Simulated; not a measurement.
# MgSb, PBE with spin-orbit coupling: a self-consistent calculation at fixed positions

Program: an electronic-structure code (development build), plane waves with its own PAW datasets. The cell is a known structure type with other elements put in, at an estimated volume, with no exact symmetry. It was generated, and needn't be a real material.

## Input

Lengths are in Å, energies in eV and positions fractional. Keys for the starting density, mixing and convergence are left out.

```yaml
crystal:
  lattice:
    - [0.01179131, 2.82893715, 2.84170783]
    - [2.87227867, 0.05605136, 2.79744878]
    - [2.97425161, 2.88665004, -0.04592158]
  atoms:
    - { symbol: Mg, position: [0.574252, 0.488459, 0.430776] }
    - { symbol: Sb, position: [0.028004, 0.954401, 0.005535] }
kpoints:
  mp_grid: { grid: [6, 6, 5], shift: [0.5, 0.0, 0.5] }
magnetization:
  noncollinear: true
  spin_orbit: true
scf:
  occupations: { method: cold, width: 0.024 }
hamiltonian:
  pseudopotentials: { kind: paw_fr }
  xc: pbe
basis:
  ecutwfc: 420
```

## Result

- Free energy: -8410.7552 eV per cell, -4205.3776 eV per atom (its zero depends on the PAW datasets)
- Energy extrapolated to zero smearing: -8410.7551 eV per cell
- Valence electrons: 25
- k-points at the start of the run: 90
- Spin: spinor wavefunctions, with every site's spin moment under 0.01 μB

Electrons near each atom are the smooth valence density's integral over a sphere (radii in Å: Mg 1.40, Sb 1.40). The spheres may overlap, only waves up to 11 Å⁻¹ are summed, and the values aren't ionic charges.

| Atom | Electrons |
|---|---|
| Mg 1 | 9.04 |
| Sb 2 | 13.23 |

Long-wave Fourier components of the smooth valence density, as its integral over the cell times exp(-iG·r), in electrons:

| h k l | d, Å | Re | Im |
|---|---|---|---|
| 0 0 1 | 3.383 | 3.03 | -3.51 |
| 1 1 1 | 3.313 | 2.23 | 0.43 |
| 1 0 0 | 3.294 | 2.88 | 1.66 |
| 0 1 0 | 3.228 | 1.78 | 2.16 |
| 0 1 1 | 2.915 | 14.5 | 5.55 |
| 1 1 0 | 2.841 | 14.7 | -1.73 |
| 1 0 1 | 2.828 | 15.1 | -1.97 |
| 1 1 2 | 2.071 | 11.3 | 2.94 |
| 1 0 -1 | 2.067 | 9.61 | -5.45 |
| 2 1 1 | 2.005 | 11.0 | -2.96 |
| 0 1 -1 | 2.004 | 10.9 | -0.20 |
| 1 2 1 | 2.003 | 11.2 | 2.72 |
| 1 -1 0 | 1.991 | 10.1 | -5.54 |
| 0 1 2 | 1.784 | 1.79 | -3.26 |

This state isn't known to be the ground state.
